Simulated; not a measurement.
# Ba2Mg2F8, a composed functional: a self-consistent calculation at fixed positions

Program: an electronic-structure code (development build), plane waves with its own PAW datasets. The cell is strained, with displaced atoms. It was generated, and needn't be a real material.

## Input

Lengths are in Å, energies in eV and positions fractional. Keys for the starting density, mixing and convergence are left out.

```yaml
crystal:
  lattice:
    - [4.191668, -0.043479, 0.009623]
    - [2.172263, -7.355428, -0.162236]
    - [-0.013578, -0.134094, -5.961858]
  atoms:
    - { symbol: Ba, position: [0.892819, 0.285584, 0.468319] }
    - { symbol: Ba, position: [0.20858, 0.683707, 0.984932] }
    - { symbol: Mg, position: [0.403673, 0.171601, 0.000641] }
    - { symbol: Mg, position: [0.570716, 0.841244, 0.51629] }
    - { symbol: F, position: [0.297067, 0.390385, 0.180146] }
    - { symbol: F, position: [0.662668, 0.631002, 0.712652] }
    - { symbol: F, position: [0.28223, 0.362947, 0.74888] }
    - { symbol: F, position: [0.716643, 0.704548, 0.272122] }
    - { symbol: F, position: [0.43436, 0.029385, 0.340637] }
    - { symbol: F, position: [0.570636, 0.937563, 0.819807] }
    - { symbol: F, position: [0.879489, 0.15, 0.992751] }
    - { symbol: F, position: [0.097141, 0.81056, 0.502378] }
kpoints:
  mp_grid: { grid: [5, 3, 3], shift: [0.0, 0.0, 0.5] }
magnetization:
  spin_polarized: false
scf:
  occupations: { method: fermi_dirac }
  lower_state_search: "off"
hamiltonian:
  pseudopotentials: { kind: paw }
  xc:
    exchange: { pbe: { weight: 1.0, kappa: 0.675, mu: 0.1706 } }
    correlation: lda
basis:
  ecutwfc: 420
```

## Result

- Free energy: -22304.8883 eV per cell, -1858.7407 eV per atom (its zero depends on the PAW datasets)
- Energy extrapolated to zero smearing: -22304.8883 eV per cell
- Valence electrons: 96
- k-points at the start of the run: 23
- Spin: not polarised

Electrons near each atom are the smooth valence density's integral over a sphere (radii in Å: Ba 1.40, Mg 1.40, F 0.96). The spheres may overlap, only waves up to 11 Å⁻¹ are summed, and the values aren't ionic charges.

| Atom | Electrons |
|---|---|
| Ba 1 | 7.31 |
| Ba 2 | 7.38 |
| Mg 3 | 9.51 |
| Mg 4 | 10.87 |
| F 5 | 6.77 |
| F 6 | 6.77 |
| F 7 | 6.73 |
| F 8 | 6.77 |
| F 9 | 6.81 |
| F 10 | 6.75 |
| F 11 | 6.73 |
| F 12 | 6.73 |

Long-wave Fourier components of the smooth valence density, as its integral over the cell times exp(-iG·r), in electrons:

| h k l | d, Å | Re | Im |
|---|---|---|---|
| 0 1 0 | 7.327 | 7.47 | 3.62 |
| 0 0 1 | 5.957 | -0.33 | 1.52 |
| 0 1 1 | 4.728 | -4.80 | -17.6 |
| 0 1 -1 | 4.523 | 0.74 | -14.8 |
| 1 1 0 | 4.052 | -21.7 | 0.95 |
| 1 0 0 | 4.007 | -17.5 | -2.62 |
| 0 2 0 | 3.663 | -16.5 | 2.26 |
| 1 1 1 | 3.362 | 3.81 | 15.3 |
| 1 0 -1 | 3.352 | 1.08 | -5.82 |
| 1 1 -1 | 3.339 | 1.72 | 12.8 |
| 1 0 1 | 3.298 | -3.57 | -10.9 |
| 1 2 0 | 3.214 | 2.69 | -5.25 |
| 0 2 1 | 3.186 | -1.22 | -17.8 |
| 1 -1 0 | 3.148 | 3.66 | 8.40 |

This state isn't known to be the ground state.
